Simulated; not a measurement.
# Y4Tl4Mg4, r2SCAN: a self-consistent calculation at fixed positions

Program: an electronic-structure code (development build), plane waves with its own PAW datasets. The cell is a known structure type with other elements put in, at an estimated volume. It was generated, and needn't be a real material.

## Input

Lengths are in Å, energies in eV and positions fractional. Keys for the starting density, mixing and convergence are left out.

```yaml
crystal:
  lattice:
    - [7.985287, 0.0, 0.0]
    - [0.0, 4.717202, 0.0]
    - [0.0, 0.0, 9.350053]
  atoms:
    - { symbol: "Y", position: [0.2653, 0.25, 0.37258] }
    - { symbol: "Y", position: [0.2347, 0.75, 0.87258] }
    - { symbol: "Y", position: [0.7653, 0.25, 0.12742] }
    - { symbol: "Y", position: [0.7347, 0.75, 0.62742] }
    - { symbol: Tl, position: [0.03405, 0.25, 0.67447] }
    - { symbol: Tl, position: [0.46595, 0.75, 0.17447] }
    - { symbol: Tl, position: [0.53405, 0.25, 0.82553] }
    - { symbol: Tl, position: [0.96595, 0.75, 0.32553] }
    - { symbol: Mg, position: [0.1391, 0.25, 0.0618] }
    - { symbol: Mg, position: [0.3609, 0.75, 0.5618] }
    - { symbol: Mg, position: [0.6391, 0.25, 0.4382] }
    - { symbol: Mg, position: [0.8609, 0.75, 0.9382] }
kpoints:
  mp_grid: { grid: [3, 4, 2], shift: [0.0, 0.0, 0.5] }
magnetization:
  spin_polarized: false
scf:
  occupations: { method: fermi_dirac }
  lower_state_search: "off"
hamiltonian:
  pseudopotentials: { kind: paw }
  xc: r2scan
basis:
  ecutwfc: 500
```

## Result

- Free energy: -68976.9489 eV per cell, -5748.0791 eV per atom (its zero depends on the PAW datasets)
- Energy extrapolated to zero smearing: -68976.8059 eV per cell
- Valence electrons: 136
- k-points at the start of the run: 6
- Spin: not polarised

Electrons near each atom are the smooth valence density's integral over a sphere (radii in Å: Y 1.40, Tl 1.40, Mg 1.40). The spheres may overlap, only waves up to 11 Å⁻¹ are summed, and the values aren't ionic charges.

| Atom | Electrons |
|---|---|
| Y 1 | 8.80 |
| Y 2 | 8.80 |
| Y 3 | 8.80 |
| Y 4 | 8.80 |
| Tl 5 | 11.28 |
| Tl 6 | 11.28 |
| Tl 7 | 11.28 |
| Tl 8 | 11.28 |
| Mg 9 | 8.93 |
| Mg 10 | 8.93 |
| Mg 11 | 8.93 |
| Mg 12 | 8.93 |

Long-wave Fourier components of the smooth valence density, as the integral over the cell of the density times exp(-iG·r), in electrons:

| h k l | d, Å | Re | Im |
|---|---|---|---|
| 1 0 1 | 6.072 | 4.07 | 0.00 |
| 1 0 -1 | 6.072 | 4.07 | 0.00 |
| 0 0 2 | 4.675 | -0.09 | 0.00 |
| 0 1 1 | 4.212 | 0.32 | 0.00 |
| 0 1 -1 | 4.212 | -0.32 | 0.00 |
| 1 0 2 | 4.035 | 4.03 | 0.00 |
| 1 0 -2 | 4.035 | -4.03 | 0.00 |
| 2 0 0 | 3.993 | 0.41 | 0.00 |
| 1 1 1 | 3.725 | -1.05 | 0.00 |
| 1 1 -1 | 3.725 | -1.05 | 0.00 |
| 1 -1 1 | 3.725 | 1.05 | 0.00 |
| 1 -1 -1 | 3.725 | 1.05 | 0.00 |
| 2 0 1 | 3.672 | 4.32 | 0.00 |
| 2 0 -1 | 3.672 | -4.32 | 0.00 |

This state isn't known to be the ground state.
